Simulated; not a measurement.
# V2P2Na2O10, PBE: a self-consistent calculation at fixed positions

Program: an electronic-structure code (development build), plane waves with its own PAW datasets. The cell is a slab in vacuum. It was generated, and needn't be a real material.

## Input

Lengths are in Å, energies in eV and positions fractional. Keys for the starting density, mixing and convergence are left out.

```yaml
crystal:
  lattice:
    - [10.52435, 0.0, 0.0]
    - [-1.943261, -7.007349, 0.0]
    - [0.0, 0.0, 21.56743185]
  atoms:
    - { symbol: V, position: [0.832359, 0.958913, 0.45038075] }
    - { symbol: V, position: [0.3252, 0.89251, 0.45682756] }
    - { symbol: P, position: [0.868724, 0.013747, 0.60022985] }
    - { symbol: P, position: [0.368029, 0.516027, 0.60156788] }
    - { symbol: Na, position: [0.883515, 0.484029, 0.59556919] }
    - { symbol: Na, position: [0.38249, 0.054033, 0.59338486] }
    - { symbol: O, position: [0.887161, 0.696355, 0.42613949] }
    - { symbol: O, position: [0.378867, 0.20152, 0.42690299] }
    - { symbol: O, position: [0.012585, 0.086356, 0.42188523] }
    - { symbol: O, position: [0.760326, 0.627409, 0.60588724] }
    - { symbol: O, position: [0.883329, 0.923374, 0.53313375] }
    - { symbol: O, position: [0.190962, 0.898704, 0.39411276] }
    - { symbol: O, position: [0.640907, 0.77736, 0.47732462] }
    - { symbol: O, position: [0.232112, 0.006192, 0.52087091] }
    - { symbol: O, position: [0.095948, 0.671962, 0.58820403] }
    - { symbol: O, position: [0.484886, 0.978809, 0.50151216] }
kpoints:
  mp_grid: { grid: [2, 3, 1], shift: [0.5, 0.5, 0.0] }
magnetization:
  spin_polarized: false
scf:
  occupations: { method: cold, width: 0.2554 }
  lower_state_search: "off"
hamiltonian:
  pseudopotentials: { kind: paw }
  xc: pbe
efield:
  axis: 3
  dipole_correction: true
basis:
  ecutwfc: 420
```

## Result

- Free energy: -15948.9243 eV per cell, -996.8078 eV per atom (its zero depends on the PAW datasets)
- Energy extrapolated to zero smearing: -15948.8963 eV per cell
- Valence electrons: 114
- k-points at the start of the run: 3
- Spin: not polarised

Electrons near each atom are the smooth valence density's integral over a sphere (radii in Å: V 1.40, P 1.39, Na 1.40, O 0.95). The spheres may overlap, only waves up to 11 Å⁻¹ are summed, and the values aren't ionic charges.

| Atom | Electrons |
|---|---|
| V 1 | 12.05 |
| V 2 | 12.21 |
| P 3 | 4.77 |
| P 4 | 3.63 |
| Na 5 | 8.63 |
| Na 6 | 8.25 |
| O 7 | 5.20 |
| O 8 | 5.17 |
| O 9 | 5.30 |
| O 10 | 5.31 |
| O 11 | 5.70 |
| O 12 | 5.29 |
| O 13 | 5.25 |
| O 14 | 5.35 |
| O 15 | 5.21 |
| O 16 | 5.42 |

Long-wave Fourier components of the smooth valence density, as its integral over the cell times exp(-iG·r), in electrons:

| h k l | d, Å | Re | Im |
|---|---|---|---|
| 0 0 1 | 21.567 | -101 | 4.40 |
| 0 0 2 | 10.784 | 68.2 | -4.40 |
| 1 0 0 | 10.142 | 9.51 | -2.07 |
| 1 0 1 | 9.178 | -11.9 | 1.46 |
| 1 0 -1 | 9.178 | -2.52 | 2.01 |
| 1 0 2 | 7.388 | 7.89 | -0.71 |
| 1 0 -2 | 7.388 | -5.51 | -1.06 |
| 0 0 3 | 7.189 | -27.2 | -1.64 |
| 0 1 0 | 7.007 | 39.4 | 25.5 |
| 0 1 1 | 6.664 | -37.9 | -36.7 |
| 0 1 -1 | 6.664 | -38.1 | -9.72 |
| 1 -1 0 | 6.657 | 3.71 | -22.8 |
| 1 -1 1 | 6.361 | -1.03 | 12.9 |
| 1 -1 -1 | 6.361 | -5.82 | 24.7 |

This state isn't known to be the ground state.
